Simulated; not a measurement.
# Cd2IO4Lu, PBEsol with spin-orbit coupling: a self-consistent calculation at fixed positions

Program: an electronic-structure code (development build), plane waves with its own PAW datasets. The cell is a known structure type with other elements put in, at an estimated volume. It was generated, and needn't be a real material.

## Input

Lengths are in Å, energies in eV and positions fractional. Keys for the starting density, mixing and convergence are left out.

```yaml
crystal:
  lattice:
    - [3.711555, 0.0, 0.0]
    - [0.0, 3.711555, 0.0]
    - [0.0, 0.0, 9.150203]
  atoms:
    - { symbol: Cd, position: [0.5, 0.5, 0.7428] }
    - { symbol: Cd, position: [0.5, 0.5, 0.2572] }
    - { symbol: I, position: [0.0, 0.0, 0.5] }
    - { symbol: O, position: [0.5, 0.0, 0.86] }
    - { symbol: O, position: [0.0, 0.5, 0.86] }
    - { symbol: O, position: [0.5, 0.0, 0.14] }
    - { symbol: O, position: [0.0, 0.5, 0.14] }
    - { symbol: Lu, position: [0.0, 0.0, 0.0] }
kpoints:
  mp_grid: { grid: [5, 5, 2], shift: [0.0, 0.0, 0.5] }
magnetization:
  noncollinear: true
  spin_orbit: true
scf:
  occupations: { method: cold, width: 0.0169 }
hamiltonian:
  pseudopotentials: { kind: paw_fr }
  xc: pbesol
basis:
  ecutwfc: 420
```

## Result

- Free energy: -40680.5830 eV per cell, -5085.0729 eV per atom (its zero depends on the PAW datasets)
- Energy extrapolated to zero smearing: -40680.5820 eV per cell
- Valence electrons: 106
- k-points at the start of the run: 6
- Spin: spinor wavefunctions, with every site's spin moment under 0.01 μB

Electrons near each atom are the smooth valence density's integral over a sphere (radii in Å: Cd 1.40, I 1.40, O 0.95, Lu 1.40). The spheres may overlap, only waves up to 11 Å⁻¹ are summed, and the values aren't ionic charges.

| Atom | Electrons |
|---|---|
| Cd 1 | 18.88 |
| Cd 2 | 18.88 |
| I 3 | 15.03 |
| O 4 | 5.63 |
| O 5 | 5.63 |
| O 6 | 5.63 |
| O 7 | 5.63 |
| Lu 8 | 23.21 |

Long-wave Fourier components of the smooth valence density, as its integral over the cell times exp(-iG·r), in electrons:

| h k l | d, Å | Re | Im |
|---|---|---|---|
| 0 0 1 | 9.150 | 21.0 | 0.00 |
| 0 0 2 | 4.575 | -2.93 | 0.00 |
| 0 1 0 | 3.712 | 0.85 | 0.00 |
| 1 0 0 | 3.712 | 0.85 | 0.00 |
| 0 1 1 | 3.439 | 8.58 | 0.00 |
| 0 1 -1 | 3.439 | 8.58 | 0.00 |
| 1 0 1 | 3.439 | 8.58 | 0.00 |
| 1 0 -1 | 3.439 | 8.58 | 0.00 |
| 0 0 3 | 3.050 | -5.09 | 0.00 |
| 0 1 2 | 2.882 | 52.6 | 0.00 |
| 0 1 -2 | 2.882 | 52.6 | 0.00 |
| 1 0 2 | 2.882 | 52.6 | 0.00 |
| 1 0 -2 | 2.882 | 52.6 | 0.00 |
| 1 1 0 | 2.624 | 32.8 | 0.00 |

A later search on this cell and these settings reached a state 3.3 meV per atom lower, so the state above isn't the ground state.
